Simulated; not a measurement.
# Ba2I2F2, PBE: a self-consistent calculation at fixed positions

Program: an electronic-structure code (development build), plane waves with its own PAW datasets. The cell matches entry 9011175 of the Crystallography Open Database, at 1.046 times its volume per atom.

## Input

Lengths are in Å, energies in eV and positions fractional. Keys for the starting density, mixing and convergence are left out.

```yaml
crystal:
  lattice:
    - [4.724032, 0.0, 0.0]
    - [0.0, 4.724032, 0.0]
    - [0.0, 0.0, 8.081809]
  atoms:
    - { symbol: Ba, position: [0.25, 0.25, 0.1704] }
    - { symbol: Ba, position: [0.75, 0.75, 0.8296] }
    - { symbol: I, position: [0.25, 0.25, 0.6522] }
    - { symbol: I, position: [0.75, 0.75, 0.3478] }
    - { symbol: F, position: [0.75, 0.25, 0.0] }
    - { symbol: F, position: [0.25, 0.75, 0.0] }
kpoints:
  mp_grid: { grid: [4, 4, 3], shift: [0.0, 0.0, 0.5] }
magnetization:
  spin_polarized: false
scf:
  occupations: { method: fermi_dirac }
  lower_state_search: "off"
hamiltonian:
  pseudopotentials: { kind: paw }
  xc: pbe
basis:
  ecutwfc: 420
```

## Result

- Free energy: -28553.4581 eV per cell, -4758.9097 eV per atom (its zero depends on the PAW datasets)
- Energy extrapolated to zero smearing: -28553.4581 eV per cell
- Valence electrons: 68
- k-points at the start of the run: 12
- Spin: not polarised

Electrons near each atom are the smooth valence density's integral over a sphere (radii in Å: Ba 1.40, I 1.40, F 0.96). The spheres may overlap, only waves up to 11 Å⁻¹ are summed, and the values aren't ionic charges.

| Atom | Electrons |
|---|---|
| Ba 1 | 7.31 |
| Ba 2 | 7.31 |
| I 3 | 15.14 |
| I 4 | 15.14 |
| F 5 | 6.68 |
| F 6 | 6.68 |

Long-wave Fourier components of the smooth valence density, as its integral over the cell times exp(-iG·r), in electrons:

| h k l | d, Å | Re | Im |
|---|---|---|---|
| 0 0 1 | 8.082 | 3.48 | 0.00 |
| 0 1 1 | 4.078 | 11.4 | 0.00 |
| 0 1 -1 | 4.078 | -11.4 | 0.00 |
| 1 0 1 | 4.078 | 11.4 | 0.00 |
| 1 0 -1 | 4.078 | -11.4 | 0.00 |
| 0 0 2 | 4.041 | -1.64 | 0.00 |
| 1 1 0 | 3.340 | -18.6 | 0.00 |
| 1 -1 0 | 3.340 | 18.6 | 0.00 |
| 1 1 1 | 3.087 | 19.7 | 0.00 |
| 1 1 -1 | 3.087 | 19.7 | 0.00 |
| 1 -1 1 | 3.087 | -19.7 | 0.00 |
| 1 -1 -1 | 3.087 | -19.7 | 0.00 |
| 0 1 2 | 3.071 | -25.5 | 0.00 |
| 0 1 -2 | 3.071 | 25.5 | 0.00 |

This state isn't known to be the ground state.
